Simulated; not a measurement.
# Ag2Mn2S4, PBEsol: a self-consistent calculation at fixed positions

Program: an electronic-structure code (development build), plane waves with its own PAW datasets. The cell is a known structure type with other elements put in, at an estimated volume. It was generated, and needn't be a real material.

## Input

Lengths are in Å, energies in eV and positions fractional. Keys for the starting density, mixing and convergence are left out.

```yaml
crystal:
  lattice:
    - [0.0, 5.647016, 0.0]
    - [5.647016, 0.0, 0.0]
    - [2.823508, 2.823508, -5.044261]
  atoms:
    - { symbol: Ag, position: [0.0, 0.0, 0.0] }
    - { symbol: Ag, position: [0.75, 0.25, 0.5] }
    - { symbol: Mn, position: [0.5, 0.5, 0.0], spin: 4.5, spin_axis: [-0.11536, -0.8866, -0.44792] }
    - { symbol: Mn, position: [0.25, 0.75, 0.5], spin: 4.5, spin_axis: [-0.97387, 0.21815, 0.06313] }
    - { symbol: S, position: [0.375, 0.405, 0.75] }
    - { symbol: S, position: [0.595, 0.125, 0.25] }
    - { symbol: S, position: [0.875, 0.845, 0.75] }
    - { symbol: S, position: [0.155, 0.625, 0.25] }
kpoints:
  mp_grid: { grid: [4, 4, 4], shift: [0.0, 0.0, 0.0] }
magnetization:
  noncollinear: true
  spin_orbit: false
scf:
  occupations: { method: fermi_dirac }
hamiltonian:
  pseudopotentials: { kind: paw }
  xc: pbesol
basis:
  ecutwfc: 420
```

## Result

- Free energy: -26323.8508 eV per cell, -3290.4814 eV per atom (its zero depends on the PAW datasets)
- Energy extrapolated to zero smearing: -26323.7374 eV per cell
- Valence electrons: 92
- k-points at the start of the run: 13
- Spin: spinor wavefunctions
- Total spin moment of the cell: about (-0.1, 0.0, 0.0) μB

Electrons near each atom are the smooth valence density's integral over a sphere (radii in Å: Ag 1.40, Mn 1.40, S 1.32). The spheres may overlap, only waves up to 11 Å⁻¹ are summed, and the values aren't ionic charges. The spin moments are the program's own, under a smooth weight round each atom that overlaps its neighbours', so an atom can show some of a neighbour's spin and they needn't add up to the total.

| Atom | Electrons | Spin moment (x, y, z), μB |
|---|---|---|
| Ag 1 | 18.13 | 0.00, 0.00, 0.00 |
| Ag 2 | 18.13 | 0.00, 0.00, 0.00 |
| Mn 3 | 14.62 | 1.67, -2.21, -1.02 |
| Mn 4 | 14.62 | -1.74, 2.17, 1.00 |
| S 5 | 5.47 | 0.00, 0.00, 0.00 |
| S 6 | 5.47 | 0.00, 0.00, 0.00 |
| S 7 | 5.47 | 0.00, 0.00, 0.00 |
| S 8 | 5.47 | 0.00, 0.00, 0.00 |

Long-wave Fourier components of the smooth valence density, as its integral over the cell times exp(-iG·r), in electrons:

| h k l | d, Å | Re | Im |
|---|---|---|---|
| 0 1 0 | 4.928 | 2.12 | -2.12 |
| 0 1 1 | 4.928 | 2.12 | 2.12 |
| 1 0 0 | 4.928 | 2.12 | 2.12 |
| 1 0 1 | 4.928 | 2.12 | -2.12 |
| 1 1 0 | 3.131 | 47.1 | 11.0 |
| 1 1 2 | 3.131 | 47.1 | -11.0 |
| 1 -1 1 | 3.131 | 47.1 | 11.0 |
| 1 -1 -1 | 3.131 | 47.1 | -11.0 |
| 0 1 2 | 2.889 | 2.82 | -2.82 |
| 0 1 -1 | 2.889 | 2.82 | 2.82 |
| 1 0 2 | 2.889 | 2.82 | 2.82 |
| 1 0 -1 | 2.889 | 2.82 | -2.82 |
| 0 2 1 | 2.824 | 35.0 | 0.00 |
| 2 0 1 | 2.824 | 35.0 | 0.00 |

A later search on this cell and these settings reached a state 6.5 meV per atom lower, so the state above isn't the ground state.
